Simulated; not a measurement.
# S8Sn4Ba4, r2SCAN: a self-consistent calculation at fixed positions

Program: an electronic-structure code (development build), plane waves with its own PAW datasets. The cell is strained, with displaced atoms. It was generated, and needn't be a real material.

## Input

Lengths are in Å, energies in eV and positions fractional. Keys for the starting density, mixing and convergence are left out.

```yaml
crystal:
  lattice:
    - [5.928451, 0.235029, -0.046299]
    - [0.4689, 11.472534, -0.373154]
    - [-0.793589, -0.219816, 6.057067]
  atoms:
    - { symbol: S, position: [0.116987, 0.111493, 0.285347] }
    - { symbol: S, position: [0.852404, 0.623602, 0.232099] }
    - { symbol: S, position: [0.892107, 0.883112, 0.747508] }
    - { symbol: S, position: [0.163021, 0.376727, 0.752434] }
    - { symbol: S, position: [0.595085, 0.333937, 0.384738] }
    - { symbol: S, position: [0.418205, 0.847455, 0.090017] }
    - { symbol: S, position: [0.437619, 0.692885, 0.577962] }
    - { symbol: S, position: [0.537782, 0.156777, 0.873546] }
    - { symbol: Sn, position: [0.506172, 0.129598, 0.340342] }
    - { symbol: Sn, position: [0.44933, 0.624051, 0.235824] }
    - { symbol: Sn, position: [0.456973, 0.874101, 0.679951] }
    - { symbol: Sn, position: [0.539146, 0.356369, 0.762007] }
    - { symbol: Ba, position: [0.053478, 0.400831, 0.25092] }
    - { symbol: Ba, position: [0.912097, 0.8819, 0.2146] }
    - { symbol: Ba, position: [0.940914, 0.621263, 0.723351] }
    - { symbol: Ba, position: [0.037325, 0.125289, 0.771161] }
kpoints:
  mp_grid: { grid: [3, 2, 3], shift: [0.5, 0.0, 0.5] }
magnetization:
  spin_polarized: false
scf:
  occupations: { method: gaussian, width: 0.0435 }
  lower_state_search: "off"
hamiltonian:
  pseudopotentials: { kind: paw }
  xc: r2scan
basis:
  ecutwfc: 500
```

## Result

- Free energy: -55277.4844 eV per cell, -3454.8428 eV per atom (its zero depends on the PAW datasets)
- Energy extrapolated to zero smearing: -55277.4844 eV per cell
- Valence electrons: 144
- k-points at the start of the run: 10
- Spin: not polarised

Electrons near each atom are the smooth valence density's integral over a sphere (radii in Å: S 1.32, Sn 1.40, Ba 1.40). The spheres may overlap, only waves up to 11 Å⁻¹ are summed, and the values aren't ionic charges.

| Atom | Electrons |
|---|---|
| S 1 | 5.50 |
| S 2 | 5.56 |
| S 3 | 5.46 |
| S 4 | 5.61 |
| S 5 | 5.50 |
| S 6 | 5.35 |
| S 7 | 5.85 |
| S 8 | 5.41 |
| Sn 9 | 12.30 |
| Sn 10 | 12.47 |
| Sn 11 | 12.48 |
| Sn 12 | 12.57 |
| Ba 13 | 7.43 |
| Ba 14 | 7.44 |
| Ba 15 | 7.40 |
| Ba 16 | 7.42 |

Long-wave Fourier components of the smooth valence density, as the integral over the cell of the density times exp(-iG·r), in electrons:

| h k l | d, Å | Re | Im |
|---|---|---|---|
| 0 1 0 | 11.428 | 2.04 | -0.18 |
| 0 0 1 | 6.042 | -8.96 | 0.89 |
| 1 0 0 | 5.861 | -23.7 | -1.96 |
| 0 2 0 | 5.714 | -8.04 | 0.63 |
| 0 1 -1 | 5.486 | -4.29 | -2.12 |
| 1 1 0 | 5.373 | -3.64 | 0.71 |
| 0 1 1 | 5.207 | 3.41 | 4.63 |
| 1 -1 0 | 5.070 | 0.32 | -2.55 |
| 1 0 -1 | 4.520 | 9.36 | 1.04 |
| 1 1 -1 | 4.358 | 3.74 | 1.29 |
| 0 2 -1 | 4.288 | 26.6 | 8.00 |
| 1 2 0 | 4.245 | 11.5 | -1.55 |
| 1 -1 -1 | 4.063 | 1.15 | 2.91 |
| 0 2 1 | 4.027 | -22.3 | -1.63 |

This state isn't known to be the ground state.
